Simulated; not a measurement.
# CoN, PBE: a self-consistent calculation at fixed positions

Program: an electronic-structure code (development build), plane waves with its own PAW datasets. The cell is a known structure type with other elements put in, at an estimated volume. It was generated, and needn't be a real material.

## Input

Lengths are in Å, energies in eV and positions fractional. Keys for the starting density, mixing and convergence are left out.

```yaml
crystal:
  lattice:
    - [0.0, 2.243183, 2.243183]
    - [2.243183, 0.0, 2.243183]
    - [2.243183, 2.243183, 0.0]
  atoms:
    - { symbol: Co, position: [0.0, 0.0, 0.0] }
    - { symbol: "N", position: [0.25, 0.25, 0.25] }
kpoints:
  mp_grid: { grid: [7, 7, 7], shift: [0.0, 0.0, 0.0] }
magnetization:
  spin_polarized: false
scf:
  occupations: { method: fermi_dirac }
  lower_state_search: "off"
hamiltonian:
  pseudopotentials: { kind: paw }
  xc: pbe
basis:
  ecutwfc: 420
```

## Result

- Free energy: -5509.6142 eV per cell, -2754.8071 eV per atom (its zero depends on the PAW datasets)
- Energy extrapolated to zero smearing: -5509.5845 eV per cell
- Valence electrons: 22
- k-points at the start of the run: 20
- Spin: not polarised

Electrons near each atom are the smooth valence density's integral over a sphere (radii in Å: Co 1.39, N 1.02). The spheres may overlap, only waves up to 11 Å⁻¹ are summed, and the values aren't ionic charges.

| Atom | Electrons |
|---|---|
| Co 1 | 17.21 |
| N 2 | 4.78 |

Long-wave Fourier components of the smooth valence density, as its integral over the cell times exp(-iG·r), in electrons:

| h k l | d, Å | Re | Im |
|---|---|---|---|
| 0 0 1 | 2.590 | 11.5 | -2.92 |
| 0 1 0 | 2.590 | 11.5 | -2.92 |
| 1 0 0 | 2.590 | 11.5 | -2.92 |
| 1 1 1 | 2.590 | 11.5 | 2.92 |
| 0 1 1 | 2.243 | 8.07 | 0.00 |
| 1 0 1 | 2.243 | 8.07 | 0.00 |
| 1 1 0 | 2.243 | 8.07 | 0.00 |
| 0 1 -1 | 1.586 | 8.76 | 0.00 |
| 1 0 -1 | 1.586 | 8.76 | 0.00 |
| 1 1 2 | 1.586 | 8.76 | 0.00 |
| 1 2 1 | 1.586 | 8.76 | 0.00 |
| 1 -1 0 | 1.586 | 8.76 | 0.00 |
| 2 1 1 | 1.586 | 8.76 | 0.00 |
| 0 1 2 | 1.353 | 6.14 | 0.68 |

This state isn't known to be the ground state.
